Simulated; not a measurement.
# S4Cs2Pt3, revPBE: a self-consistent calculation at fixed positions

Program: an electronic-structure code (development build), plane waves with its own PAW datasets. The cell is a known structure type with other elements put in, at an estimated volume. It was generated, and needn't be a real material.

## Input

Lengths are in Å, energies in eV and positions fractional. Keys for the starting density, mixing and convergence are left out.

```yaml
crystal:
  lattice:
    - [3.18478, 0.0, 5.389465]
    - [3.186049, -7.118472, 0.0]
    - [3.187319, 0.0, -5.389465]
  atoms:
    - { symbol: S, position: [0.557, 0.214, 0.22] }
    - { symbol: S, position: [0.229, 0.214, 0.566] }
    - { symbol: S, position: [0.443, 0.786, 0.78] }
    - { symbol: S, position: [0.771, 0.786, 0.434] }
    - { symbol: Cs, position: [0.163, 0.674, 0.163] }
    - { symbol: Cs, position: [0.837, 0.326, 0.837] }
    - { symbol: Pt, position: [0.5, 0.0, 0.5] }
    - { symbol: Pt, position: [0.0, 0.0, 0.5] }
    - { symbol: Pt, position: [0.5, 0.0, 0.0] }
kpoints:
  mp_grid: { grid: [4, 3, 4], shift: [0.5, 0.0, 0.5] }
magnetization:
  spin_polarized: false
scf:
  occupations: { method: gaussian, width: 0.0181 }
  lower_state_search: "off"
hamiltonian:
  pseudopotentials: { kind: paw }
  xc: revpbe
basis:
  ecutwfc: 420
```

## Result

- Free energy: -52578.5695 eV per cell, -5842.0633 eV per atom (its zero depends on the PAW datasets)
- Energy extrapolated to zero smearing: -52578.5695 eV per cell
- Valence electrons: 96
- k-points at the start of the run: 24
- Spin: not polarised

Electrons near each atom are the smooth valence density's integral over a sphere (radii in Å: S 1.32, Cs 1.40, Pt 1.40). The spheres may overlap, only waves up to 11 Å⁻¹ are summed, and the values aren't ionic charges.

| Atom | Electrons |
|---|---|
| S 1 | 5.51 |
| S 2 | 5.51 |
| S 3 | 5.51 |
| S 4 | 5.51 |
| Cs 5 | 6.70 |
| Cs 6 | 6.70 |
| Pt 7 | 17.17 |
| Pt 8 | 17.11 |
| Pt 9 | 17.20 |

Long-wave Fourier components of the smooth valence density, as the integral over the cell of the density times exp(-iG·r), in electrons:

| h k l | d, Å | Re | Im |
|---|---|---|---|
| 0 1 0 | 7.119 | 47.2 | 0.00 |
| 1 0 -1 | 5.389 | -12.7 | 0.00 |
| 0 0 1 | 5.119 | -15.4 | 0.00 |
| 0 1 1 | 5.119 | -15.4 | 0.00 |
| 1 0 0 | 5.118 | -16.1 | 0.00 |
| 1 1 0 | 5.118 | -16.1 | 0.00 |
| 1 1 -1 | 4.297 | -20.2 | 0.00 |
| 1 -1 -1 | 4.297 | -20.2 | 0.00 |
| 0 1 -1 | 3.589 | -17.8 | 0.00 |
| 0 2 1 | 3.589 | -17.8 | 0.00 |
| 1 -1 0 | 3.589 | -17.5 | 0.00 |
| 1 2 0 | 3.589 | -17.5 | 0.00 |
| 0 2 0 | 3.559 | 20.7 | 0.00 |
| 1 1 1 | 3.186 | 6.61 | 0.00 |

This state isn't known to be the ground state.
